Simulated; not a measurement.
# PtO3H2, ωPBEh: a self-consistent calculation at fixed positions

Program: an electronic-structure code (development build), plane waves with its own PAW datasets. The system is an isolated atom, molecule or cluster in a periodic box.

## Input

Lengths are in Å, energies in eV and positions fractional. Keys for the starting density, mixing and convergence are left out.

```yaml
crystal:
  lattice:
    - [10.065628, 0.0, 0.0]
    - [0.0, 10.762529, 0.0]
    - [0.0, 0.0, 10.948967]
  atoms:
    - { symbol: Pt, position: [0.446496281, 0.609302503, 0.542445154] }
    - { symbol: O, position: [0.577088987, 0.6115333, 0.647365649] }
    - { symbol: O, position: [0.38358082, 0.4301877, 0.522231621] }
    - { symbol: H, position: [0.454006658, 0.358742977, 0.499988742] }
    - { symbol: O, position: [0.530725772, 0.641257023, 0.378297842] }
    - { symbol: H, position: [0.61641918, 0.594196684, 0.352634351] }
kpoints:
  mp_grid: { grid: [1, 1, 1], shift: [0, 0, 0] }
magnetization:
  spin_polarized: false
scf:
  occupations: { method: gaussian, width: 0.1544 }
hamiltonian:
  pseudopotentials: { kind: paw }
  xc: wpbeh
basis:
  ecutwfc: 420
```

## Result

- Free energy: -14239.4954 eV per cell, -2373.2492 eV per atom (its zero depends on the PAW datasets)
- Valence electrons: 38
- k-points at the start of the run: 1
- Spin: not polarised

Electrons near each atom are the smooth valence density's integral over a sphere (radii in Å: Pt 1.40, O 0.95, H 0.66). The spheres may overlap, only waves up to 11 Å⁻¹ are summed, and the values aren't ionic charges.

| Atom | Electrons |
|---|---|
| Pt 1 | 17.17 |
| O 2 | 5.60 |
| O 3 | 5.65 |
| H 4 | 0.80 |
| O 5 | 5.69 |
| H 6 | 0.87 |

Long-wave Fourier components of the smooth valence density, as its integral over the cell times exp(-iG·r), in electrons:

| h k l | d, Å | Re | Im |
|---|---|---|---|
| 0 0 1 | 10.949 | -31.6 | 5.30 |
| 0 1 0 | 10.762 | -28.1 | 16.5 |
| 1 0 0 | 10.066 | -32.9 | -5.32 |
| 0 1 1 | 7.675 | 21.8 | -17.2 |
| 0 1 -1 | 7.675 | 25.4 | -8.06 |
| 1 0 1 | 7.410 | 28.1 | 2.20 |
| 1 0 -1 | 7.410 | 26.4 | 10.7 |
| 1 1 0 | 7.351 | 22.7 | -10.8 |
| 1 -1 0 | 7.351 | 25.7 | 20.0 |
| 1 1 1 | 6.103 | -18.9 | 10.2 |
| 1 1 -1 | 6.103 | -20.5 | 2.68 |
| 1 -1 1 | 6.103 | -22.9 | -13.5 |
| 1 -1 -1 | 6.103 | -18.7 | -21.0 |
| 0 0 2 | 5.474 | 17.4 | -8.22 |

This state isn't known to be the ground state.
